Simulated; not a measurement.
# Cl2B2N2H10, r2SCAN: a self-consistent calculation at fixed positions

Program: an electronic-structure code (development build), plane waves with its own PAW datasets. The cell is strained, with displaced atoms. It was generated, and needn't be a real material.

## Input

Lengths are in Å, energies in eV and positions fractional. Keys for the starting density, mixing and convergence are left out.

```yaml
crystal:
  lattice:
    - [3.497727, 3.019854, -0.044532]
    - [3.404228, -2.914045, 0.006646]
    - [0.046864, 0.07164, -8.310483]
  atoms:
    - { symbol: Cl, position: [0.632814, 0.341055, 0.15867] }
    - { symbol: Cl, position: [0.369028, 0.657598, 0.662918] }
    - { symbol: B, position: [0.848232, 0.15146, 0.97541] }
    - { symbol: B, position: [0.129805, 0.835539, 0.471599] }
    - { symbol: "N", position: [0.101545, 0.891792, 0.052667] }
    - { symbol: "N", position: [0.901185, 0.127784, 0.536828] }
    - { symbol: H, position: [0.983736, 0.32722, 0.91436] }
    - { symbol: H, position: [0.035195, 0.674557, 0.410636] }
    - { symbol: H, position: [0.667312, 0.035201, 0.918291] }
    - { symbol: H, position: [0.309299, 0.953343, 0.415254] }
    - { symbol: H, position: [0.209844, 0.754616, 0.944112] }
    - { symbol: H, position: [0.775541, 0.234739, 0.452306] }
    - { symbol: H, position: [0.99029, 0.736317, 0.111126] }
    - { symbol: H, position: [0.013675, 0.246192, 0.612505] }
    - { symbol: H, position: [0.264396, 0.981088, 0.105294] }
    - { symbol: H, position: [0.741103, 0.022238, 0.608037] }
kpoints:
  mp_grid: { grid: [4, 4, 2], shift: [0.0, 0.5, 0.0] }
magnetization:
  spin_polarized: false
scf:
  occupations: { method: gaussian, width: 0.0721 }
  lower_state_search: "off"
hamiltonian:
  pseudopotentials: { kind: paw }
  xc: r2scan
basis:
  ecutwfc: 500
```

## Result

- Free energy: -3415.9505 eV per cell, -213.4969 eV per atom (its zero depends on the PAW datasets)
- Energy extrapolated to zero smearing: -3415.9505 eV per cell
- Valence electrons: 40
- k-points at the start of the run: 16
- Spin: not polarised

Electrons near each atom are the smooth valence density's integral over a sphere (radii in Å: Cl 1.28, B 1.15, N 1.02, H 0.66). The spheres may overlap, only waves up to 11 Å⁻¹ are summed, and the values aren't ionic charges.

| Atom | Electrons |
|---|---|
| Cl 1 | 6.31 |
| Cl 2 | 6.24 |
| B 3 | 3.50 |
| B 4 | 3.62 |
| N 5 | 5.44 |
| N 6 | 5.53 |
| H 7 | 0.82 |
| H 8 | 0.95 |
| H 9 | 0.84 |
| H 10 | 0.86 |
| H 11 | 0.73 |
| H 12 | 0.98 |
| H 13 | 0.90 |
| H 14 | 0.93 |
| H 15 | 0.95 |
| H 16 | 0.81 |

Long-wave Fourier components of the smooth valence density, as its integral over the cell times exp(-iG·r), in electrons:

| h k l | d, Å | Re | Im |
|---|---|---|---|
| 0 0 1 | 8.309 | 0.05 | -0.40 |
| 1 0 0 | 4.568 | 4.96 | -0.01 |
| 0 1 0 | 4.430 | 5.12 | -0.24 |
| 0 0 2 | 4.155 | 9.47 | -10.7 |
| 1 0 1 | 4.037 | 2.46 | 0.95 |
| 1 0 -1 | 3.969 | -3.20 | 1.83 |
| 0 1 -1 | 3.919 | 3.31 | -0.91 |
| 0 1 1 | 3.900 | -2.82 | -1.70 |
| 1 1 0 | 3.450 | 19.2 | -0.13 |
| 1 1 1 | 3.198 | 1.05 | 0.97 |
| 1 1 -1 | 3.174 | -1.47 | 1.73 |
| 1 0 2 | 3.105 | 9.22 | 2.49 |
| 1 0 -2 | 3.043 | 9.22 | -1.58 |
| 0 1 -2 | 3.039 | 8.13 | -1.66 |

This state isn't known to be the ground state.
